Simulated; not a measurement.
# AgSr2, PBE: a self-consistent calculation at fixed positions

Program: an electronic-structure code (development build), plane waves with its own PAW datasets. The cell is a known structure type with other elements put in, then strained and with its atoms displaced. It was generated, and needn't be a real material.

## Input

Lengths are in Å, energies in eV and positions fractional. Keys for the starting density, mixing and convergence are left out.

```yaml
crystal:
  lattice:
    - [-9.6e-05, 3.480216, 3.480285]
    - [3.480389, 3.7e-05, 3.480151]
    - [3.480371, 3.480063, 5.6e-05]
  atoms:
    - { symbol: Ag, position: [0.978398, 0.06751, 0.970252] }
    - { symbol: Sr, position: [0.30683, 0.237595, 0.252036] }
    - { symbol: Sr, position: [0.696304, 0.817294, 0.82396] }
kpoints:
  mp_grid: { grid: [5, 5, 5], shift: [0.0, 0.0, 0.0] }
magnetization:
  spin_polarized: false
scf:
  occupations: { method: fermi_dirac, width: 0.0265 }
  lower_state_search: "off"
hamiltonian:
  pseudopotentials: { kind: paw }
  xc: pbe
basis:
  ecutwfc: 420
```

## Result

- Free energy: -14677.3645 eV per cell, -4892.4548 eV per atom (its zero depends on the PAW datasets)
- Energy extrapolated to zero smearing: -14677.3601 eV per cell
- Valence electrons: 39
- k-points at the start of the run: 63
- Spin: not polarised

Electrons near each atom are the smooth valence density's integral over a sphere (radii in Å: Ag 1.40, Sr 1.40). The spheres may overlap, only waves up to 11 Å⁻¹ are summed, and the values aren't ionic charges.

| Atom | Electrons |
|---|---|
| Ag 1 | 18.31 |
| Sr 2 | 8.23 |
| Sr 3 | 8.23 |

Long-wave Fourier components of the smooth valence density, as its integral over the cell times exp(-iG·r), in electrons:

| h k l | d, Å | Re | Im |
|---|---|---|---|
| 1 0 0 | 4.019 | 10.7 | 2.08 |
| 1 1 1 | 4.019 | 13.4 | -0.83 |
| 0 1 0 | 4.019 | 16.6 | -6.69 |
| 0 0 1 | 4.019 | 17.3 | 2.17 |
| 0 1 1 | 3.480 | 4.81 | 0.52 |
| 1 1 0 | 3.480 | 2.83 | -2.00 |
| 1 0 1 | 3.480 | 2.83 | 7.02 |
| 1 0 -1 | 2.461 | 16.3 | 0.84 |
| 1 -1 0 | 2.461 | 14.7 | 6.56 |
| 1 2 1 | 2.461 | 14.6 | -8.94 |
| 2 1 1 | 2.461 | 16.8 | -2.48 |
| 1 1 2 | 2.461 | 15.8 | -3.14 |
| 0 1 -1 | 2.461 | 15.8 | -5.58 |
| 1 -1 -1 | 2.099 | 11.7 | 4.69 |

This state isn't known to be the ground state.
